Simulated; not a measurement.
# Pt4Eu2, PBE: a self-consistent calculation at fixed positions

Program: an electronic-structure code (development build), plane waves with its own PAW datasets. The cell is a known structure type with other elements put in, then strained and with its atoms displaced. It was generated, and needn't be a real material.

## Input

Lengths are in Å, energies in eV and positions fractional. Keys for the starting density, mixing and convergence are left out.

```yaml
crystal:
  lattice:
    - [-0.05606, 4.248866, 4.14411]
    - [3.754338, -0.033404, 4.121455]
    - [3.790965, 4.262838, -0.070032]
  atoms:
    - { symbol: Pt, position: [0.622233, 0.625294, 0.629359] }
    - { symbol: Pt, position: [0.132131, 0.619755, 0.607714] }
    - { symbol: Pt, position: [0.631909, 0.636992, 0.133794] }
    - { symbol: Pt, position: [0.620395, 0.120658, 0.620718] }
    - { symbol: Eu, position: [0.007708, 0.02196, 0.989795] }
    - { symbol: Eu, position: [0.237846, 0.264041, 0.256884] }
kpoints:
  mp_grid: { grid: [4, 4, 4], shift: [0.0, 0.5, 0.5] }
magnetization:
  spin_polarized: false
scf:
  occupations: { method: fermi_dirac }
  lower_state_search: "off"
hamiltonian:
  pseudopotentials: { kind: paw }
  xc: pbe
basis:
  ecutwfc: 420
```

## Result

- Free energy: -67616.7560 eV per cell, -11269.4593 eV per atom (its zero depends on the PAW datasets)
- Energy extrapolated to zero smearing: -67615.8490 eV per cell
- Valence electrons: 106
- k-points at the start of the run: 32
- Spin: not polarised

Electrons near each atom are the smooth valence density's integral over a sphere (radii in Å: Pt 1.40, Eu 1.40). The spheres may overlap, only waves up to 11 Å⁻¹ are summed, and the values aren't ionic charges.

| Atom | Electrons |
|---|---|
| Pt 1 | 16.83 |
| Pt 2 | 16.81 |
| Pt 3 | 16.81 |
| Pt 4 | 16.82 |
| Eu 5 | 14.67 |
| Eu 6 | 14.68 |

Long-wave Fourier components of the smooth valence density, as its integral over the cell times exp(-iG·r), in electrons:

| h k l | d, Å | Re | Im |
|---|---|---|---|
| 0 0 1 | 4.740 | -9.84 | 6.73 |
| 1 0 0 | 4.723 | -7.12 | 6.52 |
| 0 1 0 | 4.679 | -8.10 | 6.55 |
| 1 1 1 | 4.631 | -6.52 | -9.12 |
| 1 0 1 | 4.272 | 1.12 | -0.29 |
| 1 1 0 | 4.167 | -2.26 | -2.04 |
| 0 1 1 | 3.800 | 2.53 | 0.67 |
| 0 1 -1 | 3.000 | 18.9 | -2.68 |
| 2 1 1 | 2.966 | 18.4 | -3.17 |
| 1 -1 0 | 2.846 | 18.0 | 3.64 |
| 1 0 -1 | 2.841 | 18.1 | 2.02 |
| 1 1 2 | 2.832 | 18.0 | 4.54 |
| 1 2 1 | 2.776 | 17.0 | -5.73 |
| 1 0 2 | 2.550 | 23.0 | 20.0 |

This state isn't known to be the ground state.
